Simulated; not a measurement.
# Ir4Ga12, a composed functional: a self-consistent calculation at fixed positions

Program: an electronic-structure code (development build), plane waves with its own PAW datasets. The cell is disordered. It was generated, and needn't be a real material.

## Input

Lengths are in Å, energies in eV and positions fractional. Keys for the starting density, mixing and convergence are left out.

```yaml
crystal:
  lattice:
    - [6.951271, -0.423748, -0.483206]
    - [-0.172997, 6.515261, -1.23887]
    - [-1.987876, -1.186335, 7.387031]
  atoms:
    - { symbol: Ir, position: [0.408079, 0.47956, 0.460409] }
    - { symbol: Ir, position: [0.121355, 0.350865, 0.627715] }
    - { symbol: Ir, position: [0.842196, 0.045878, 0.675695] }
    - { symbol: Ir, position: [0.41332, 0.725792, 0.91501] }
    - { symbol: Ga, position: [0.435377, 0.100442, 0.542612] }
    - { symbol: Ga, position: [0.66951, 0.090129, 0.956822] }
    - { symbol: Ga, position: [0.735166, 0.23769, 0.336518] }
    - { symbol: Ga, position: [0.044561, 0.991458, 0.293832] }
    - { symbol: Ga, position: [0.693083, 0.801656, 0.281874] }
    - { symbol: Ga, position: [0.950665, 0.530264, 0.233438] }
    - { symbol: Ga, position: [0.11851, 0.204106, 0.077234] }
    - { symbol: Ga, position: [0.690092, 0.447312, 0.869948] }
    - { symbol: Ga, position: [0.295686, 0.724487, 0.226673] }
    - { symbol: Ga, position: [0.832217, 0.61628, 0.653275] }
    - { symbol: Ga, position: [0.261992, 0.046993, 0.789604] }
    - { symbol: Ga, position: [0.478801, 0.398216, 0.101093] }
kpoints:
  mp_grid: { grid: [3, 3, 3], shift: [0.0, 0.0, 0.5] }
magnetization:
  spin_polarized: false
scf:
  occupations: { method: fermi_dirac }
  lower_state_search: "off"
hamiltonian:
  pseudopotentials: { kind: paw }
  xc: { exchange: r2scan, correlation: pbe }
basis:
  ecutwfc: 500
```

## Result

- Free energy: -93257.0773 eV per cell, -5828.5673 eV per atom (its zero depends on the PAW datasets)
- Energy extrapolated to zero smearing: -93256.9282 eV per cell
- Valence electrons: 224
- k-points at the start of the run: 14
- Spin: not polarised

Electrons near each atom are the smooth valence density's integral over a sphere (radii in Å: Ir 1.40, Ga 1.40). The spheres may overlap, only waves up to 11 Å⁻¹ are summed, and the values aren't ionic charges.

| Atom | Electrons |
|---|---|
| Ir 1 | 15.64 |
| Ir 2 | 15.67 |
| Ir 3 | 15.72 |
| Ir 4 | 15.69 |
| Ga 5 | 11.95 |
| Ga 6 | 12.00 |
| Ga 7 | 11.94 |
| Ga 8 | 11.97 |
| Ga 9 | 12.04 |
| Ga 10 | 11.96 |
| Ga 11 | 11.92 |
| Ga 12 | 11.92 |
| Ga 13 | 12.02 |
| Ga 14 | 11.77 |
| Ga 15 | 12.00 |
| Ga 16 | 12.15 |

Long-wave Fourier components of the smooth valence density, as its integral over the cell times exp(-iG·r), in electrons:

| h k l | d, Å | Re | Im |
|---|---|---|---|
| 0 0 1 | 6.850 | -3.51 | -4.56 |
| 1 0 0 | 6.507 | -11.3 | 3.51 |
| 0 1 0 | 6.163 | -3.89 | -20.3 |
| 1 0 -1 | 5.875 | -11.3 | 1.78 |
| 0 1 -1 | 5.735 | -11.0 | -3.78 |
| 1 -1 0 | 4.979 | 10.4 | 11.9 |
| 1 1 -1 | 4.580 | 6.30 | -1.47 |
| 1 1 0 | 4.098 | 11.3 | -9.35 |
| 1 -1 1 | 4.070 | -3.61 | 0.62 |
| 1 0 1 | 4.053 | -14.8 | -3.98 |
| 1 -1 -1 | 3.986 | -12.4 | 0.78 |
| 0 1 1 | 3.926 | 12.7 | 14.9 |
| 1 0 -2 | 3.605 | -25.6 | 14.6 |
| 0 1 -2 | 3.601 | 6.25 | -33.3 |

This state isn't known to be the ground state.
